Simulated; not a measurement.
# Mg2Te2Er2, PBE +U: a self-consistent calculation at fixed positions

Program: an electronic-structure code (development build), plane waves with its own PAW datasets. The cell is a known structure type with other elements put in, at an estimated volume. It was generated, and needn't be a real material.

## Input

Lengths are in Å, energies in eV and positions fractional. Keys for the starting density, mixing and convergence are left out.

```yaml
crystal:
  lattice:
    - [0.0, 4.12917761, 0.0]
    - [4.12917761, 0.0, 0.0]
    - [2.0645888, 2.0645888, -8.59167445]
  atoms:
    - { symbol: Mg, position: [0.5, 0.0, 0.0] }
    - { symbol: Mg, position: [0.0, 0.5, 0.0] }
    - { symbol: Te, position: [0.3122, 0.3122, 0.3756] }
    - { symbol: Te, position: [0.6878, 0.6878, 0.6244] }
    - { symbol: Er, position: [0.1199, 0.1199, 0.7602], spin: 3.0 }
    - { symbol: Er, position: [0.8801, 0.8801, 0.2398], spin: -3.0 }
kpoints:
  mp_grid: { grid: [5, 5, 2], shift: [0.0, 0.0, 0.0] }
magnetization:
  spin_polarized: true
scf:
  occupations: { method: fermi_dirac }
hamiltonian:
  pseudopotentials: { kind: paw }
  xc: pbe
  hubbard:
    projectors: all-electron-ortho-atomic
    sites: [{ species: Er, l: f, u_eff: 4.67 }]
basis:
  ecutwfc: 420
```

## Result

- Free energy: -41983.0137 eV per cell, -6997.1689 eV per atom (its zero depends on the PAW datasets)
- Energy extrapolated to zero smearing: -41982.9288 eV per cell
- Valence electrons: 96
- k-points at the start of the run: 26 (the crystal's symmetry wasn't imposed)
- Spin: collinear
- Total spin moment of the cell: about 0.0 μB

Electrons near each atom are the smooth valence density's integral over a sphere (radii in Å: Mg 1.40, Te 1.40, Er 1.40). The spheres may overlap, only waves up to 11 Å⁻¹ are summed, and the values aren't ionic charges. The spin moments are the program's own, from other spheres that don't overlap.

| Atom | Electrons | Spin moment, μB |
|---|---|---|
| Mg 1 | 9.17 | 0.00 |
| Mg 2 | 9.17 | 0.00 |
| Te 3 | 14.17 | 0.01 |
| Te 4 | 14.17 | -0.01 |
| Er 5 | 19.98 | 2.71 |
| Er 6 | 19.98 | -2.71 |

Long-wave Fourier components of the smooth valence density, as its integral over the cell times exp(-iG·r), in electrons:

| h k l | d, Å | Re | Im |
|---|---|---|---|
| 0 0 1 | 8.592 | 0.44 | 0.00 |
| 0 0 2 | 4.296 | -17.9 | 0.00 |
| 0 1 0 | 4.015 | 15.9 | 0.00 |
| 1 0 0 | 4.015 | 15.9 | 0.00 |
| 0 1 1 | 4.015 | 15.9 | 0.00 |
| 1 0 1 | 4.015 | 15.9 | 0.00 |
| 0 1 -1 | 3.349 | -0.48 | 0.00 |
| 1 0 -1 | 3.349 | -0.48 | 0.00 |
| 0 1 2 | 3.349 | -0.48 | 0.00 |
| 1 0 2 | 3.349 | -0.48 | 0.00 |
| 1 1 1 | 2.920 | 32.8 | 0.00 |
| 1 -1 0 | 2.920 | 32.8 | 0.00 |
| 0 0 3 | 2.864 | 21.5 | 0.00 |
| 1 1 0 | 2.764 | -24.1 | 0.00 |

This state isn't known to be the ground state. An open f shell has many self-consistent states, and a run often ends in a higher one.
